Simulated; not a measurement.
# Ba2PdO3, PBE: a self-consistent calculation at fixed positions

Program: an electronic-structure code (development build), plane waves with its own PAW datasets. The cell is strained, with displaced atoms. It was generated, and needn't be a real material.

## Input

Lengths are in Å, energies in eV and positions fractional. Keys for the starting density, mixing and convergence are left out.

```yaml
crystal:
  lattice:
    - [-0.07251, 0.00388, 3.892472]
    - [-0.132039, -4.151935, -0.004126]
    - [6.901517, 2.289805, -2.070199]
  atoms:
    - { symbol: Ba, position: [0.353806, 0.392129, 0.703197] }
    - { symbol: Ba, position: [0.613219, 0.573988, 0.269704] }
    - { symbol: Pd, position: [0.96127, 0.007446, 0.002612] }
    - { symbol: O, position: [0.954701, 0.46761, 0.000215] }
    - { symbol: O, position: [0.200428, 0.141939, 0.307986] }
    - { symbol: O, position: [0.818644, 0.807982, 0.707098] }
kpoints:
  mp_grid: { grid: [5, 5, 3], shift: [0.0, 0.0, 0.0] }
magnetization:
  spin_polarized: false
scf:
  occupations: { method: fermi_dirac }
  lower_state_search: "off"
hamiltonian:
  pseudopotentials: { kind: paw }
  xc: pbe
basis:
  ecutwfc: 420
```

## Result

- Free energy: -20577.9723 eV per cell, -3429.6620 eV per atom (its zero depends on the PAW datasets)
- Energy extrapolated to zero smearing: -20577.9490 eV per cell
- Valence electrons: 56
- k-points at the start of the run: 38
- Spin: not polarised

Electrons near each atom are the smooth valence density's integral over a sphere (radii in Å: Ba 1.40, Pd 1.40, O 0.95). The spheres may overlap, only waves up to 11 Å⁻¹ are summed, and the values aren't ionic charges.

| Atom | Electrons |
|---|---|
| Ba 1 | 7.44 |
| Ba 2 | 7.44 |
| Pd 3 | 17.59 |
| O 4 | 5.67 |
| O 5 | 5.59 |
| O 6 | 5.61 |

Long-wave Fourier components of the smooth valence density, as its integral over the cell times exp(-iG·r), in electrons:

| h k l | d, Å | Re | Im |
|---|---|---|---|
| 0 0 1 | 6.785 | 15.3 | -0.39 |
| 0 1 -1 | 4.037 | 11.9 | -0.12 |
| 0 1 0 | 3.896 | 5.16 | -1.81 |
| 1 0 -1 | 3.777 | 20.1 | 4.69 |
| 1 0 0 | 3.703 | 14.8 | 3.70 |
| 0 0 2 | 3.393 | 1.85 | -1.01 |
| 0 1 -2 | 3.158 | 6.62 | -3.75 |
| 1 0 -2 | 3.006 | 14.0 | 3.74 |
| 0 1 1 | 2.964 | 2.98 | -1.70 |
| 1 0 1 | 2.897 | 11.7 | 5.76 |
| 1 -1 0 | 2.842 | 20.7 | 0.94 |
| 1 1 -1 | 2.832 | 20.6 | 2.18 |
| 1 1 -2 | 2.681 | 3.74 | 0.36 |
| 1 -1 1 | 2.637 | -0.11 | 3.23 |

This state isn't known to be the ground state.
